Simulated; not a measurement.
# Lu2Cl2B4H4, r2SCAN: a self-consistent calculation at fixed positions

Program: an electronic-structure code (development build), plane waves with its own PAW datasets. The cell is a known structure type with other elements put in, at an estimated volume. It was generated, and needn't be a real material.

## Input

Lengths are in Å, energies in eV and positions fractional. Keys for the starting density, mixing and convergence are left out.

```yaml
crystal:
  lattice:
    - [6.147799, 0.0, 0.0]
    - [0.0, 3.49279, 0.0]
    - [-1.676505, 0.0, 6.293692]
  atoms:
    - { symbol: Lu, position: [0.27931, 0.25, 0.10637] }
    - { symbol: Lu, position: [0.72069, 0.75, 0.89363] }
    - { symbol: Cl, position: [0.2271, 0.75, 0.4222] }
    - { symbol: Cl, position: [0.7729, 0.25, 0.5778] }
    - { symbol: B, position: [0.1052, 0.75, 0.906] }
    - { symbol: B, position: [0.8948, 0.25, 0.094] }
    - { symbol: H, position: [0.131, 0.75, 0.7645] }
    - { symbol: H, position: [0.869, 0.25, 0.2355] }
    - { symbol: B, position: [0.5412, 0.75, 0.1582] }
    - { symbol: B, position: [0.4588, 0.25, 0.8418] }
    - { symbol: H, position: [0.6442, 0.75, 0.2996] }
    - { symbol: H, position: [0.3558, 0.25, 0.7004] }
kpoints:
  mp_grid: { grid: [3, 5, 3], shift: [0.0, 0.5, 0.5] }
magnetization:
  spin_polarized: false
scf:
  occupations: { method: methfessel_paxton, width: 0.0712 }
  lower_state_search: "off"
hamiltonian:
  pseudopotentials: { kind: paw }
  xc: r2scan
basis:
  ecutwfc: 500
```

## Result

- Free energy: -32334.5564 eV per cell, -2694.5464 eV per atom (its zero depends on the PAW datasets)
- Energy extrapolated to zero smearing: -32334.5567 eV per cell
- Valence electrons: 80
- k-points at the start of the run: 15
- Spin: not polarised

Electrons near each atom are the smooth valence density's integral over a sphere (radii in Å: Lu 1.40, Cl 1.28, B 1.15, H 0.66). The spheres may overlap, only waves up to 11 Å⁻¹ are summed, and the values aren't ionic charges.

| Atom | Electrons |
|---|---|
| Lu 1 | 23.42 |
| Lu 2 | 23.42 |
| Cl 3 | 6.23 |
| Cl 4 | 6.23 |
| B 5 | 3.16 |
| B 6 | 3.16 |
| H 7 | 0.98 |
| H 8 | 0.98 |
| B 9 | 3.16 |
| B 10 | 3.16 |
| H 11 | 0.96 |
| H 12 | 0.96 |

Long-wave Fourier components of the smooth valence density, as its integral over the cell times exp(-iG·r), in electrons:

| h k l | d, Å | Re | Im |
|---|---|---|---|
| 0 0 1 | 6.294 | 31.2 | 0.00 |
| 1 0 0 | 5.941 | -7.16 | 0.00 |
| 1 0 -1 | 5.012 | 19.5 | 0.00 |
| 1 0 1 | 3.853 | -29.7 | 0.00 |
| 0 0 2 | 3.147 | 10.3 | 0.00 |
| 1 0 -2 | 3.135 | 26.7 | 0.00 |
| 0 1 1 | 3.054 | -17.2 | 0.00 |
| 0 1 -1 | 3.054 | 17.2 | 0.00 |
| 1 1 0 | 3.011 | -25.7 | 0.00 |
| 1 -1 0 | 3.011 | 25.7 | 0.00 |
| 2 0 -1 | 3.001 | -24.5 | 0.00 |
| 2 0 0 | 2.970 | -36.0 | 0.00 |
| 1 1 -1 | 2.865 | -29.3 | 0.00 |
| 1 -1 -1 | 2.865 | 29.3 | 0.00 |

This state isn't known to be the ground state.
